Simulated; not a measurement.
# Te4Na4Si4, a composed functional: a self-consistent calculation at fixed positions

Program: an electronic-structure code (development build), plane waves with its own PAW datasets. The cell is a known structure type with other elements put in, then strained and with its atoms displaced. It was generated, and needn't be a real material.

## Input

Lengths are in Å, energies in eV and positions fractional. Keys for the starting density, mixing and convergence are left out.

```yaml
crystal:
  lattice:
    - [8.013106, 0.021153, -0.058578]
    - [0.012637, 4.826189, -0.019538]
    - [-0.063618, -0.035518, 8.563403]
  atoms:
    - { symbol: Te, position: [0.249906, 0.253348, 0.885065] }
    - { symbol: Te, position: [0.246114, 0.753978, 0.396184] }
    - { symbol: Te, position: [0.748014, 0.249866, 0.60434] }
    - { symbol: Te, position: [0.749308, 0.752396, 0.111132] }
    - { symbol: Na, position: [0.011337, 0.248232, 0.19542] }
    - { symbol: Na, position: [0.488082, 0.749055, 0.689339] }
    - { symbol: Na, position: [0.519917, 0.257024, 0.300848] }
    - { symbol: Na, position: [0.990565, 0.749191, 0.802468] }
    - { symbol: Si, position: [0.156931, 0.255826, 0.574293] }
    - { symbol: Si, position: [0.346243, 0.745241, 0.077944] }
    - { symbol: Si, position: [0.655599, 0.26781, 0.927923] }
    - { symbol: Si, position: [0.844517, 0.745144, 0.427669] }
kpoints:
  mp_grid: { grid: [3, 4, 2], shift: [0.0, 0.5, 0.0] }
magnetization:
  spin_polarized: false
scf:
  occupations: { method: cold, width: 0.0265 }
  lower_state_search: "off"
hamiltonian:
  pseudopotentials: { kind: paw }
  xc: { exchange: r2scan, correlation: pbesol }
basis:
  ecutwfc: 500
```

## Result

- Free energy: -36541.7453 eV per cell, -3045.1454 eV per atom (its zero depends on the PAW datasets)
- Energy extrapolated to zero smearing: -36541.7446 eV per cell
- Valence electrons: 116
- k-points at the start of the run: 12
- Spin: not polarised

Electrons near each atom are the smooth valence density's integral over a sphere (radii in Å: Te 1.40, Na 1.40, Si 1.40). The spheres may overlap, only waves up to 11 Å⁻¹ are summed, and the values aren't ionic charges.

| Atom | Electrons |
|---|---|
| Te 1 | 14.07 |
| Te 2 | 14.07 |
| Te 3 | 14.07 |
| Te 4 | 14.07 |
| Na 5 | 8.19 |
| Na 6 | 8.20 |
| Na 7 | 8.20 |
| Na 8 | 8.19 |
| Si 9 | 2.88 |
| Si 10 | 2.82 |
| Si 11 | 2.84 |
| Si 12 | 2.86 |

Long-wave Fourier components of the smooth valence density, as its integral over the cell times exp(-iG·r), in electrons:

| h k l | d, Å | Re | Im |
|---|---|---|---|
| 0 0 1 | 8.562 | -1.32 | 0.10 |
| 1 0 0 | 8.012 | 0.11 | 0.33 |
| 1 0 -1 | 5.894 | 3.23 | 0.17 |
| 1 0 1 | 5.808 | 6.61 | 0.16 |
| 0 1 0 | 4.826 | -0.61 | -0.01 |
| 0 0 2 | 4.281 | -8.29 | -0.92 |
| 0 1 -1 | 4.219 | -6.14 | -0.02 |
| 0 1 1 | 4.190 | 5.48 | -0.78 |
| 1 1 0 | 4.144 | 1.00 | 0.30 |
| 1 -1 0 | 4.125 | 0.03 | -0.36 |
| 2 0 0 | 4.006 | -20.2 | -1.83 |
| 1 0 -2 | 3.799 | -38.0 | -0.75 |
| 1 0 2 | 3.753 | 37.2 | 1.37 |
| 1 1 -1 | 3.751 | -29.9 | 1.21 |

This state isn't known to be the ground state.
